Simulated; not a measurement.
# CeO2Ni, r2SCAN: a self-consistent calculation at fixed positions

Program: an electronic-structure code (development build), plane waves with its own PAW datasets. The cell is a known structure type with other elements put in, at an estimated volume. It was generated, and needn't be a real material.

## Input

Lengths are in Å, energies in eV and positions fractional. Keys for the starting density, mixing and convergence are left out.

```yaml
crystal:
  lattice:
    - [1.68485977, 2.91825709, 0.0]
    - [-1.68485977, 2.91825709, 0.0]
    - [-1.68485977, 0.97274907, 5.96953278]
  atoms:
    - { symbol: Ce, position: [0.5, 0.0, 0.5] }
    - { symbol: O, position: [0.1052, 0.7896, 0.3156] }
    - { symbol: O, position: [0.8948, 0.2104, 0.6844] }
    - { symbol: Ni, position: [0.0, 0.0, 0.0] }
kpoints:
  mp_grid: { grid: [6, 6, 3], shift: [0.0, 0.5, 0.0] }
magnetization:
  spin_polarized: false
scf:
  occupations: { method: gaussian, width: 0.0106 }
  lower_state_search: standard
hamiltonian:
  pseudopotentials: { kind: paw }
  xc: r2scan
basis:
  ecutwfc: 500
```

## Result

- Free energy: -13575.3998 eV per cell, -3393.8500 eV per atom (its zero depends on the PAW datasets)
- Energy extrapolated to zero smearing: -13575.3992 eV per cell
- Valence electrons: 42
- k-points at the start of the run: 33
- Spin: not polarised

Electrons near each atom are the smooth valence density's integral over a sphere (radii in Å: Ce 1.40, O 0.95, Ni 1.38). The spheres may overlap, only waves up to 11 Å⁻¹ are summed, and the values aren't ionic charges.

| Atom | Electrons |
|---|---|
| Ce 1 | 9.76 |
| O 2 | 5.82 |
| O 3 | 5.82 |
| Ni 4 | 17.66 |

Long-wave Fourier components of the smooth valence density, as its integral over the cell times exp(-iG·r), in electrons:

| h k l | d, Å | Re | Im |
|---|---|---|---|
| 0 0 1 | 5.970 | 3.08 | 0.00 |
| 0 0 2 | 2.985 | 12.2 | 0.00 |
| 1 0 0 | 2.880 | 16.0 | 0.00 |
| 0 1 1 | 2.880 | 16.0 | 0.00 |
| 1 1 0 | 2.880 | 16.0 | 0.00 |
| 1 0 -1 | 2.775 | 19.1 | 0.00 |
| 0 1 0 | 2.775 | 19.1 | 0.00 |
| 1 1 1 | 2.775 | 19.1 | 0.00 |
| 1 0 1 | 2.445 | 8.36 | 0.00 |
| 0 1 2 | 2.445 | 8.35 | 0.00 |
| 1 1 -1 | 2.445 | 8.36 | 0.00 |
| 1 0 -2 | 2.262 | 2.10 | 0.00 |
| 1 1 2 | 2.262 | 2.10 | 0.00 |
| 0 1 -1 | 2.262 | 2.10 | 0.00 |

This state isn't known to be the ground state.
